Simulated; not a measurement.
# TiO4H8, r2SCAN: a self-consistent calculation at fixed positions

Program: an electronic-structure code (development build), plane waves with its own PAW datasets. The system is an isolated atom, molecule or cluster in a periodic box.

## Input

Lengths are in Å, energies in eV and positions fractional. Keys for the starting density, mixing and convergence are left out.

```yaml
crystal:
  lattice:
    - [14.313524, 0.0, 0.0]
    - [0.0, 14.313524, 0.0]
    - [0.0, 0.0, 14.313524]
  atoms:
    - { symbol: Ti, position: [0.5, 0.5, 0.5] }
    - { symbol: O, position: [0.590731612, 0.590731612, 0.590731612] }
    - { symbol: H, position: [0.592074201, 0.592074201, 0.658473085] }
    - { symbol: H, position: [0.636340124, 0.636340124, 0.56994124] }
    - { symbol: O, position: [0.590731612, 0.409268388, 0.409268388] }
    - { symbol: H, position: [0.636340124, 0.363659876, 0.43005876] }
    - { symbol: H, position: [0.592074201, 0.407925799, 0.341526915] }
    - { symbol: O, position: [0.409268388, 0.590731612, 0.409268388] }
    - { symbol: H, position: [0.363659876, 0.636340124, 0.43005876] }
    - { symbol: H, position: [0.407925799, 0.592074201, 0.341526915] }
    - { symbol: O, position: [0.409268388, 0.409268388, 0.590731612] }
    - { symbol: H, position: [0.407925799, 0.407925799, 0.658473085] }
    - { symbol: H, position: [0.363659876, 0.363659876, 0.56994124] }
kpoints:
  mp_grid: { grid: [1, 1, 1], shift: [0.0, 0.0, 0.0] }
magnetization:
  spin_polarized: false
scf:
  occupations: { method: fermi_dirac }
  lower_state_search: "off"
hamiltonian:
  pseudopotentials: { kind: paw }
  xc: r2scan
basis:
  ecutwfc: 500
```

## Result

- Free energy: -4901.2269 eV per cell, -377.0175 eV per atom (its zero depends on the PAW datasets)
- Energy extrapolated to zero smearing: -4901.0638 eV per cell
- Valence electrons: 44
- k-points at the start of the run: 1
- Spin: not polarised

Electrons near each atom are the smooth valence density's integral over a sphere (radii in Å: Ti 1.40, O 0.95, H 0.66). The spheres may overlap, only waves up to 11 Å⁻¹ are summed, and the values aren't ionic charges.

| Atom | Electrons |
|---|---|
| Ti 1 | 10.62 |
| O 2 | 6.01 |
| H 3 | 1.03 |
| H 4 | 1.03 |
| O 5 | 6.01 |
| H 6 | 1.03 |
| H 7 | 1.03 |
| O 8 | 6.01 |
| H 9 | 1.03 |
| H 10 | 1.03 |
| O 11 | 6.01 |
| H 12 | 1.03 |
| H 13 | 1.03 |

Long-wave Fourier components of the smooth valence density, as its integral over the cell times exp(-iG·r), in electrons:

| h k l | d, Å | Re | Im |
|---|---|---|---|
| 0 0 1 | 14.313 | -37.1 | 0.00 |
| 0 1 0 | 14.313 | -37.3 | 0.00 |
| 1 0 0 | 14.313 | -37.3 | 0.00 |
| 0 1 1 | 10.121 | 31.8 | 0.00 |
| 0 1 -1 | 10.121 | 31.8 | 0.00 |
| 1 0 1 | 10.121 | 31.8 | 0.00 |
| 1 0 -1 | 10.121 | 31.8 | 0.00 |
| 1 1 0 | 10.121 | 32.1 | 0.00 |
| 1 -1 0 | 10.121 | 32.1 | 0.00 |
| 1 1 1 | 8.264 | -27.5 | -5.20 |
| 1 1 -1 | 8.264 | -27.5 | 5.20 |
| 1 -1 1 | 8.264 | -27.5 | 5.20 |
| 1 -1 -1 | 8.264 | -27.5 | -5.20 |
| 0 0 2 | 7.157 | 21.1 | 0.00 |

This state isn't known to be the ground state.
